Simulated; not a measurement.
# Y4F4S3, a composed functional: a self-consistent calculation at fixed positions

Program: an electronic-structure code (development build), plane waves with its own PAW datasets. The cell is a crystal's, with a point defect. It was generated, and needn't be a real material.

## Input

Lengths are in Å, energies in eV and positions fractional. Keys for the starting density, mixing and convergence are left out.

```yaml
crystal:
  lattice:
    - [4.061837, -0.027901, 0.071558]
    - [-2.055082, 3.29728, 0.021519]
    - [0.294444, 0.27224, 16.188768]
  atoms:
    - { symbol: "Y", position: [0.341256, 0.669525, 0.24854] }
    - { symbol: "Y", position: [0.66826, 0.332369, 0.745732] }
    - { symbol: F, position: [0.338058, 0.65732, 0.752131] }
    - { symbol: F, position: [0.666694, 0.338989, 0.246703] }
    - { symbol: S, position: [0.323133, 0.664825, 0.085583] }
    - { symbol: S, position: [0.649025, 0.314618, 0.58508] }
    - { symbol: S, position: [0.66172, 0.327236, 0.913781] }
    - { symbol: F, position: [0.008727, 0.003461, 0.249528] }
    - { symbol: F, position: [0.992976, 0.998525, 0.748548] }
    - { symbol: "Y", position: [0.004034, 0.006996, 0.001344] }
    - { symbol: "Y", position: [0.99517, 0.993259, 0.502083] }
kpoints:
  mp_grid: { grid: [5, 6, 2], shift: [0.5, 0.0, 0.5] }
magnetization:
  spin_polarized: false
scf:
  occupations: { method: fermi_dirac, width: 0.0176 }
  lower_state_search: "off"
hamiltonian:
  pseudopotentials: { kind: paw }
  xc: { exchange: rpw86, correlation: lda }
basis:
  ecutwfc: 420
```

## Result

- Free energy: -21841.6843 eV per cell, -1985.6077 eV per atom (its zero depends on the PAW datasets)
- Energy extrapolated to zero smearing: -21841.6843 eV per cell
- Valence electrons: 90
- k-points at the start of the run: 30
- Spin: not polarised

Electrons near each atom are the smooth valence density's integral over a sphere (radii in Å: Y 1.40, F 0.96, S 1.32). The spheres may overlap, only waves up to 11 Å⁻¹ are summed, and the values aren't ionic charges.

| Atom | Electrons |
|---|---|
| Y 1 | 8.89 |
| Y 2 | 8.94 |
| F 3 | 6.82 |
| F 4 | 6.82 |
| S 5 | 5.62 |
| S 6 | 5.62 |
| S 7 | 5.58 |
| F 8 | 6.82 |
| F 9 | 6.82 |
| Y 10 | 8.95 |
| Y 11 | 8.84 |

Long-wave Fourier components of the smooth valence density, as its integral over the cell times exp(-iG·r), in electrons:

| h k l | d, Å | Re | Im |
|---|---|---|---|
| 0 0 1 | 16.174 | 5.01 | 3.05 |
| 0 0 2 | 8.087 | -19.3 | -6.00 |
| 0 0 3 | 5.391 | -0.47 | 4.77 |
| 0 0 4 | 4.043 | 45.5 | -2.37 |
| 1 -1 0 | 3.476 | 7.27 | -2.57 |
| 1 0 0 | 3.429 | 6.11 | 2.67 |
| 1 -1 1 | 3.407 | 2.41 | 1.94 |
| 1 -1 -1 | 3.390 | -5.39 | 3.30 |
| 1 0 1 | 3.388 | -6.14 | -3.73 |
| 1 0 -1 | 3.322 | 3.83 | -1.85 |
| 0 1 0 | 3.282 | 6.69 | -2.97 |
| 0 1 1 | 3.238 | 2.78 | 1.27 |
| 0 0 5 | 3.235 | -2.44 | 1.43 |
| 1 0 2 | 3.214 | 7.22 | 2.01 |

This state isn't known to be the ground state.
